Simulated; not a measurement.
# S2CrCu, PBE: a self-consistent calculation at fixed positions

Program: an electronic-structure code (development build), plane waves with its own PAW datasets. The cell is strained, with displaced atoms. It was generated, and needn't be a real material.

## Input

Lengths are in Å, energies in eV and positions fractional. Keys for the starting density, mixing and convergence are left out.

```yaml
crystal:
  lattice:
    - [1.778742, 3.069962, 0.04524]
    - [-1.788953, 3.075857, 0.036908]
    - [-1.770541, 1.112677, 6.486878]
  atoms:
    - { symbol: S, position: [0.202016, 0.434735, 0.765207] }
    - { symbol: Cr, position: [0.858848, 0.367191, 0.593039] }
    - { symbol: S, position: [0.180361, 0.746111, 0.346073] }
    - { symbol: Cu, position: [0.977683, 0.96226, 0.019857] }
kpoints:
  mp_grid: { grid: [6, 6, 3], shift: [0.0, 0.5, 0.5] }
magnetization:
  spin_polarized: false
scf:
  occupations: { method: fermi_dirac }
  lower_state_search: "off"
hamiltonian:
  pseudopotentials: { kind: paw }
  xc: pbe
basis:
  ecutwfc: 420
```

## Result

- Free energy: -11805.6767 eV per cell, -2951.4192 eV per atom (its zero depends on the PAW datasets)
- Energy extrapolated to zero smearing: -11805.6033 eV per cell
- Valence electrons: 45
- k-points at the start of the run: 54
- Spin: not polarised

Electrons near each atom are the smooth valence density's integral over a sphere (radii in Å: S 1.32, Cr 1.40, Cu 1.40). The spheres may overlap, only waves up to 11 Å⁻¹ are summed, and the values aren't ionic charges.

| Atom | Electrons |
|---|---|
| S 1 | 5.92 |
| Cr 2 | 13.88 |
| S 3 | 5.36 |
| Cu 4 | 18.45 |

Long-wave Fourier components of the smooth valence density, as the integral over the cell of the density times exp(-iG·r), in electrons:

| h k l | d, Å | Re | Im |
|---|---|---|---|
| 0 0 1 | 6.476 | 4.70 | 5.56 |
| 0 0 2 | 3.238 | 14.4 | -9.45 |
| 0 1 1 | 3.056 | 26.8 | -0.07 |
| 1 0 0 | 3.051 | 22.5 | 4.37 |
| 1 1 0 | 3.022 | 15.5 | -0.83 |
| 1 1 1 | 2.952 | 15.6 | 7.95 |
| 0 1 0 | 2.937 | 5.37 | -2.00 |
| 1 0 -1 | 2.922 | 11.9 | -4.25 |
| 1 0 1 | 2.622 | 5.51 | -1.52 |
| 0 1 2 | 2.618 | 5.70 | 2.44 |
| 1 1 -1 | 2.566 | 5.84 | 15.0 |
| 1 1 2 | 2.442 | 5.77 | -2.70 |
| 0 1 -1 | 2.408 | 11.3 | 13.0 |
| 1 0 -2 | 2.394 | 5.96 | 13.2 |

This state isn't known to be the ground state. Spin polarisation was switched off, and a magnetic state may lie much lower.
